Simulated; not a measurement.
# O2Dy2Cl2, LDA: a self-consistent calculation at fixed positions

Program: an electronic-structure code (development build), plane waves with its own PAW datasets. The cell is a known structure type with other elements put in, at an estimated volume. It was generated, and needn't be a real material.

## Input

Lengths are in Å, energies in eV and positions fractional. Keys for the starting density, mixing and convergence are left out.

```yaml
crystal:
  lattice:
    - [3.85691913, 0.0, 0.0]
    - [0.0, 3.85691913, 0.0]
    - [0.0, 0.0, 6.51315979]
  atoms:
    - { symbol: O, position: [0.0, 0.0, 0.0] }
    - { symbol: O, position: [0.5, 0.5, 0.0] }
    - { symbol: Dy, position: [0.0, 0.5, 0.17], spin: 5, spin_axis: [1.0, 0.0, 0.0] }
    - { symbol: Dy, position: [0.5, 0.0, 0.83], spin: 5, spin_axis: [-0.5, 0.86602, 0.0] }
    - { symbol: Cl, position: [0.0, 0.5, 0.63] }
    - { symbol: Cl, position: [0.5, 0.0, 0.37] }
kpoints:
  mp_grid: { grid: [5, 5, 3], shift: [0.5, 0.5, 0.5] }
magnetization:
  noncollinear: true
  spin_orbit: false
scf:
  occupations: { method: gaussian, width: 0.024 }
hamiltonian:
  pseudopotentials: { kind: paw }
  xc: lda
basis:
  ecutwfc: 420
```

## Result

- Free energy: -23992.6214 eV per cell, -3998.7702 eV per atom (its zero depends on the PAW datasets)
- Energy extrapolated to zero smearing: -23992.6177 eV per cell
- Valence electrons: 66
- k-points at the start of the run: 12
- Spin: spinor wavefunctions
- Total spin moment of the cell: about (5.0, 8.7, 0.0) μB

Electrons near each atom are the smooth valence density's integral over a sphere (radii in Å: O 0.95, Dy 1.40, Cl 1.28). The spheres may overlap, only waves up to 11 Å⁻¹ are summed, and the values aren't ionic charges. The spin moments are the program's own, under a smooth weight round each atom that overlaps its neighbours', so an atom can show some of a neighbour's spin and they needn't add up to the total.

| Atom | Electrons | Spin moment (x, y, z), μB |
|---|---|---|
| O 1 | 5.74 | 0.14, 0.24, 0.00 |
| O 2 | 5.74 | 0.14, 0.24, 0.00 |
| Dy 3 | 17.94 | 2.37, 4.10, 0.00 |
| Dy 4 | 17.94 | 2.37, 4.10, 0.00 |
| Cl 5 | 6.24 | 0.01, 0.01, 0.00 |
| Cl 6 | 6.24 | 0.01, 0.01, 0.00 |

Long-wave Fourier components of the smooth valence density, as its integral over the cell times exp(-iG·r), in electrons:

| h k l | d, Å | Re | Im |
|---|---|---|---|
| 0 0 1 | 6.513 | 20.1 | 0.00 |
| 0 1 1 | 3.319 | 0.00 | 17.7 |
| 0 1 -1 | 3.319 | 0.00 | -17.7 |
| 1 0 1 | 3.319 | 0.00 | -17.7 |
| 1 0 -1 | 3.319 | 0.00 | 17.7 |
| 0 0 2 | 3.257 | -5.15 | 0.00 |
| 1 1 0 | 2.727 | -20.9 | 0.00 |
| 1 -1 0 | 2.727 | -20.9 | 0.00 |
| 1 1 1 | 2.516 | 0.99 | 0.00 |
| 1 1 -1 | 2.516 | 0.99 | 0.00 |
| 1 -1 1 | 2.516 | 0.99 | 0.00 |
| 1 -1 -1 | 2.516 | 0.99 | 0.00 |
| 0 1 2 | 2.488 | 0.00 | 23.3 |
| 0 1 -2 | 2.488 | 0.00 | -23.3 |

A later search on this cell and these settings reached a state 2.5 meV per atom lower, so the state above isn't the ground state. An open f shell has many self-consistent states, and a run often ends in a higher one.
